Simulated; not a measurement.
# Ba2Hg2Ge2Se7, PBE: a self-consistent calculation at fixed positions

Program: an electronic-structure code (development build), plane waves with its own PAW datasets. The cell is a crystal's, with a point defect. It was generated, and needn't be a real material.

## Input

Lengths are in Å, energies in eV and positions fractional. Keys for the starting density, mixing and convergence are left out.

```yaml
crystal:
  lattice:
    - [-11.233326, -0.00318, 0.025641]
    - [-0.009173, -5.473225, 3.306661]
    - [-0.006056, 5.475031, 3.309643]
  atoms:
    - { symbol: Ba, position: [0.98295, 0.97857, 0.981418] }
    - { symbol: Ba, position: [0.509092, 0.001411, 0.000145] }
    - { symbol: Hg, position: [0.743984, 0.615754, 0.283447] }
    - { symbol: Hg, position: [0.251491, 0.240959, 0.58688] }
    - { symbol: Ge, position: [0.756232, 0.282989, 0.714666] }
    - { symbol: Ge, position: [0.265447, 0.684882, 0.273439] }
    - { symbol: Se, position: [0.577419, 0.498062, 0.937149] }
    - { symbol: Se, position: [0.088895, 0.912112, 0.463014] }
    - { symbol: Se, position: [0.923746, 0.46324, 0.938533] }
    - { symbol: Se, position: [0.732194, 0.908009, 0.705852] }
    - { symbol: Se, position: [0.255453, 0.698287, 0.903641] }
    - { symbol: Se, position: [0.744043, 0.19768, 0.31963] }
    - { symbol: Se, position: [0.238326, 0.298469, 0.178536] }
kpoints:
  mp_grid: { grid: [2, 3, 3], shift: [0.0, 0.0, 0.0] }
magnetization:
  spin_polarized: false
scf:
  occupations: { method: fermi_dirac, width: 0.0546 }
  lower_state_search: "off"
hamiltonian:
  pseudopotentials: { kind: paw }
  xc: pbe
basis:
  ecutwfc: 420
```

## Result

- Free energy: -86408.5636 eV per cell, -6646.8126 eV per atom (its zero depends on the PAW datasets)
- Energy extrapolated to zero smearing: -86408.5615 eV per cell
- Valence electrons: 200
- k-points at the start of the run: 10
- Spin: not polarised

Electrons near each atom are the smooth valence density's integral over a sphere (radii in Å: Ba 1.40, Hg 1.40, Ge 1.40, Se 1.40). The spheres may overlap, only waves up to 11 Å⁻¹ are summed, and the values aren't ionic charges.

| Atom | Electrons |
|---|---|
| Ba 1 | 7.33 |
| Ba 2 | 7.37 |
| Hg 3 | 18.59 |
| Hg 4 | 18.52 |
| Ge 5 | 13.13 |
| Ge 6 | 13.03 |
| Se 7 | 15.00 |
| Se 8 | 15.06 |
| Se 9 | 15.03 |
| Se 10 | 15.17 |
| Se 11 | 15.02 |
| Se 12 | 15.08 |
| Se 13 | 15.06 |

Long-wave Fourier components of the smooth valence density, as its integral over the cell times exp(-iG·r), in electrons:

| h k l | d, Å | Re | Im |
|---|---|---|---|
| 1 0 0 | 11.233 | 9.82 | 7.50 |
| 0 0 1 | 5.664 | 11.5 | -3.74 |
| 0 1 0 | 5.661 | -13.6 | -7.25 |
| 2 0 0 | 5.617 | -78.8 | -15.1 |
| 0 1 -1 | 5.474 | -37.8 | 1.13 |
| 1 0 1 | 5.065 | -20.7 | 0.98 |
| 1 1 0 | 5.064 | 15.1 | -3.61 |
| 1 0 -1 | 5.050 | -0.13 | 5.11 |
| 1 -1 0 | 5.047 | 3.87 | -5.26 |
| 1 1 -1 | 4.922 | 7.29 | -8.54 |
| 1 -1 1 | 4.920 | -29.4 | 1.35 |
| 2 1 0 | 3.996 | 16.8 | 1.42 |
| 2 0 1 | 3.995 | 28.1 | 27.5 |
| 2 0 -1 | 3.981 | 33.7 | -3.30 |

This state isn't known to be the ground state.
